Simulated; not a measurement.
# Zr3Si6, a composed functional: a self-consistent calculation at fixed positions

Program: an electronic-structure code (development build), plane waves with its own PAW datasets. The cell is a slab in vacuum. It was generated, and needn't be a real material.

## Input

Lengths are in Å, energies in eV and positions fractional. Keys for the starting density, mixing and convergence are left out.

```yaml
crystal:
  lattice:
    - [4.591142, 0.0, 0.0]
    - [2.254151, -7.676352, 0.0]
    - [0.0, 0.0, 19.85643956]
  atoms:
    - { symbol: Zr, position: [0.444152, 0.157141, 0.42807272] }
    - { symbol: Zr, position: [0.658436, 0.659628, 0.52818352] }
    - { symbol: Zr, position: [0.18121, 0.257565, 0.54557564] }
    - { symbol: Si, position: [0.044874, 0.46911, 0.44227456] }
    - { symbol: Si, position: [0.491304, 0.973706, 0.53475646] }
    - { symbol: Si, position: [0.341114, 0.529868, 0.57192729] }
    - { symbol: Si, position: [0.649514, 0.336064, 0.50217121] }
    - { symbol: Si, position: [0.021189, 0.041242, 0.47887839] }
    - { symbol: Si, position: [0.153373, 0.694261, 0.46926479] }
kpoints:
  mp_grid: { grid: [4, 3, 1], shift: [0.5, 0.0, 0.0] }
magnetization:
  spin_polarized: false
scf:
  occupations: { method: fermi_dirac }
  lower_state_search: "off"
hamiltonian:
  pseudopotentials: { kind: paw }
  xc: { exchange: { rpw86: 0.85, b88: 0.15 }, correlation: lyp }
efield:
  axis: 3
  dipole_correction: true
basis:
  ecutwfc: 420
```

## Result

- Free energy: -16527.0694 eV per cell, -1836.3410 eV per atom (its zero depends on the PAW datasets)
- Energy extrapolated to zero smearing: -16526.9686 eV per cell
- Valence electrons: 60
- k-points at the start of the run: 6
- Spin: not polarised

Electrons near each atom are the smooth valence density's integral over a sphere (radii in Å: Zr 1.40, Si 1.40). The spheres may overlap, only waves up to 11 Å⁻¹ are summed, and the values aren't ionic charges.

| Atom | Electrons |
|---|---|
| Zr 1 | 10.46 |
| Zr 2 | 10.64 |
| Zr 3 | 10.78 |
| Si 4 | 3.75 |
| Si 5 | 3.85 |
| Si 6 | 3.96 |
| Si 7 | 4.04 |
| Si 8 | 3.68 |
| Si 9 | 3.72 |

Long-wave Fourier components of the smooth valence density, as its integral over the cell times exp(-iG·r), in electrons:

| h k l | d, Å | Re | Im |
|---|---|---|---|
| 0 0 1 | 19.856 | -56.0 | 0.24 |
| 0 0 2 | 9.928 | 45.2 | -0.93 |
| 0 1 0 | 7.676 | -3.37 | -10.5 |
| 0 1 1 | 7.160 | 0.75 | 5.96 |
| 0 1 -1 | 7.160 | 5.74 | 12.6 |
| 0 0 3 | 6.619 | -30.9 | 2.29 |
| 0 1 2 | 6.073 | 1.16 | -0.33 |
| 0 1 -2 | 6.073 | -7.12 | -11.9 |
| 0 1 3 | 5.013 | -1.71 | -4.98 |
| 0 1 -3 | 5.013 | 7.23 | 8.70 |
| 0 0 4 | 4.964 | 16.8 | -4.23 |
| 1 0 0 | 4.405 | -8.09 | -6.63 |
| 1 1 0 | 4.392 | -15.2 | -3.40 |
| 1 0 1 | 4.301 | 7.21 | 6.82 |

This state isn't known to be the ground state.
